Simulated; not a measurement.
# Au2EuB2, revPBE: a self-consistent calculation at fixed positions

Program: an electronic-structure code (development build), plane waves with its own PAW datasets. The cell is a known structure type with other elements put in, at an estimated volume. It was generated, and needn't be a real material.

## Input

Lengths are in Å, energies in eV and positions fractional. Keys for the starting density, mixing and convergence are left out.

```yaml
crystal:
  lattice:
    - [0.0, 4.092571, 0.0]
    - [4.092571, 0.0, 0.0]
    - [2.046286, 2.046286, -4.753664]
  atoms:
    - { symbol: Au, position: [0.75, 0.25, 0.5] }
    - { symbol: Au, position: [0.25, 0.75, 0.5] }
    - { symbol: Eu, position: [0.0, 0.0, 0.0] }
    - { symbol: B, position: [0.39, 0.39, 0.22] }
    - { symbol: B, position: [0.61, 0.61, 0.78] }
kpoints:
  mp_grid: { grid: [5, 5, 4], shift: [0.0, 0.0, 0.0] }
magnetization:
  spin_polarized: false
scf:
  occupations: { method: fermi_dirac, width: 0.0602 }
  lower_state_search: "off"
hamiltonian:
  pseudopotentials: { kind: paw }
  xc: revpbe
basis:
  ecutwfc: 420
```

## Result

- Free energy: -35399.2378 eV per cell, -7079.8476 eV per atom (its zero depends on the PAW datasets)
- Energy extrapolated to zero smearing: -35399.0666 eV per cell
- Valence electrons: 61
- k-points at the start of the run: 33
- Spin: not polarised

Electrons near each atom are the smooth valence density's integral over a sphere (radii in Å: Au 1.40, Eu 1.40, B 1.15). The spheres may overlap, only waves up to 11 Å⁻¹ are summed, and the values aren't ionic charges.

| Atom | Electrons |
|---|---|
| Au 1 | 18.00 |
| Au 2 | 18.00 |
| Eu 3 | 14.73 |
| B 4 | 2.48 |
| B 5 | 2.48 |

Long-wave Fourier components of the smooth valence density, as its integral over the cell times exp(-iG·r), in electrons:

| h k l | d, Å | Re | Im |
|---|---|---|---|
| 0 0 1 | 4.754 | -17.0 | 0.00 |
| 0 1 0 | 3.759 | 8.67 | 0.00 |
| 0 1 1 | 3.759 | 8.66 | 0.00 |
| 1 0 0 | 3.759 | 8.67 | 0.00 |
| 1 0 1 | 3.759 | 8.66 | 0.00 |
| 1 1 1 | 2.894 | -10.9 | 0.00 |
| 1 -1 0 | 2.894 | -10.9 | 0.00 |
| 0 1 2 | 2.506 | 8.77 | 0.00 |
| 1 0 2 | 2.506 | 8.77 | 0.00 |
| 0 1 -1 | 2.506 | 8.77 | 0.00 |
| 1 0 -1 | 2.506 | 8.77 | 0.00 |
| 1 1 0 | 2.472 | 27.3 | 0.00 |
| 1 1 2 | 2.472 | 27.3 | 0.00 |
| 1 -1 1 | 2.472 | 27.3 | 0.00 |

A later search on this cell and these settings reached a state 4.6 meV per atom lower, so the state above isn't the ground state.
